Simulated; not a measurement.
# Sr2Ti2N4, PBE +U: a self-consistent calculation at fixed positions

Program: an electronic-structure code (development build), plane waves with its own PAW datasets. The cell is a known structure type with other elements put in, then strained and with its atoms displaced. It was generated, and needn't be a real material.

## Input

Lengths are in Å, energies in eV and positions fractional. Keys for the starting density, mixing and convergence are left out.

```yaml
crystal:
  lattice:
    - [4.07211, 0.017091, -0.094197]
    - [0.01569, 3.808162, 0.009704]
    - [-0.180497, 0.020255, 7.82832]
  atoms:
    - { symbol: Sr, position: [0.080016, 0.008447, 0.842192] }
    - { symbol: Sr, position: [0.577582, 0.513607, 0.157346] }
    - { symbol: Ti, position: [0.074969, 0.005619, 0.411244] }
    - { symbol: Ti, position: [0.584165, 0.505421, 0.592793] }
    - { symbol: "N", position: [0.582104, 0.993443, 0.468074] }
    - { symbol: "N", position: [0.083447, 0.510176, 0.52544] }
    - { symbol: "N", position: [0.121597, 0.008393, 0.170249] }
    - { symbol: "N", position: [0.603067, 0.523325, 0.841616] }
kpoints:
  mp_grid: { grid: [5, 5, 3], shift: [0.5, 0.5, 0.0] }
magnetization:
  spin_polarized: false
scf:
  occupations: { method: fermi_dirac }
hamiltonian:
  pseudopotentials: { kind: paw }
  xc: pbe
  hubbard:
    projectors: all-electron-ortho-atomic
    sites: [{ species: Ti, l: d, u: 2.92, j: 0.72 }]
    double_counting: amf
basis:
  ecutwfc: 420
```

## Result

- Free energy: -13634.1979 eV per cell, -1704.2747 eV per atom (its zero depends on the PAW datasets)
- Energy extrapolated to zero smearing: -13634.1977 eV per cell
- Valence electrons: 64
- k-points at the start of the run: 38
- Spin: not polarised

Electrons near each atom are the smooth valence density's integral over a sphere (radii in Å: Sr 1.40, Ti 1.40, N 1.02). The spheres may overlap, only waves up to 11 Å⁻¹ are summed, and the values aren't ionic charges.

| Atom | Electrons |
|---|---|
| Sr 1 | 8.10 |
| Sr 2 | 8.12 |
| Ti 3 | 11.59 |
| Ti 4 | 11.44 |
| N 5 | 4.88 |
| N 6 | 4.89 |
| N 7 | 4.79 |
| N 8 | 4.77 |

Eigenvalues of the Hubbard occupation matrices (for one spin):

- Ti 3 3d: 0.16 0.24 0.27 0.31 0.34
- Ti 4 3d: 0.16 0.24 0.27 0.31 0.34

Long-wave Fourier components of the smooth valence density, as the integral over the cell of the density times exp(-iG·r), in electrons:

| h k l | d, Å | Re | Im |
|---|---|---|---|
| 0 0 1 | 7.822 | -13.3 | -0.14 |
| 1 0 0 | 4.069 | -0.14 | -0.04 |
| 0 0 2 | 3.911 | 6.00 | 0.41 |
| 0 1 0 | 3.808 | 0.05 | 1.01 |
| 1 0 -1 | 3.680 | 2.89 | 3.19 |
| 1 0 1 | 3.543 | -4.24 | -3.79 |
| 0 1 1 | 3.431 | -0.68 | -7.77 |
| 0 1 -1 | 3.417 | 0.02 | 7.60 |
| 1 0 -2 | 2.887 | -4.74 | -11.3 |
| 1 1 0 | 2.792 | 17.9 | -13.0 |
| 1 -1 0 | 2.769 | 19.5 | -10.1 |
| 1 0 2 | 2.757 | 4.95 | 11.6 |
| 0 1 2 | 2.736 | 0.17 | 16.6 |
| 0 1 -2 | 2.721 | -0.62 | -16.2 |

This state isn't known to be the ground state.
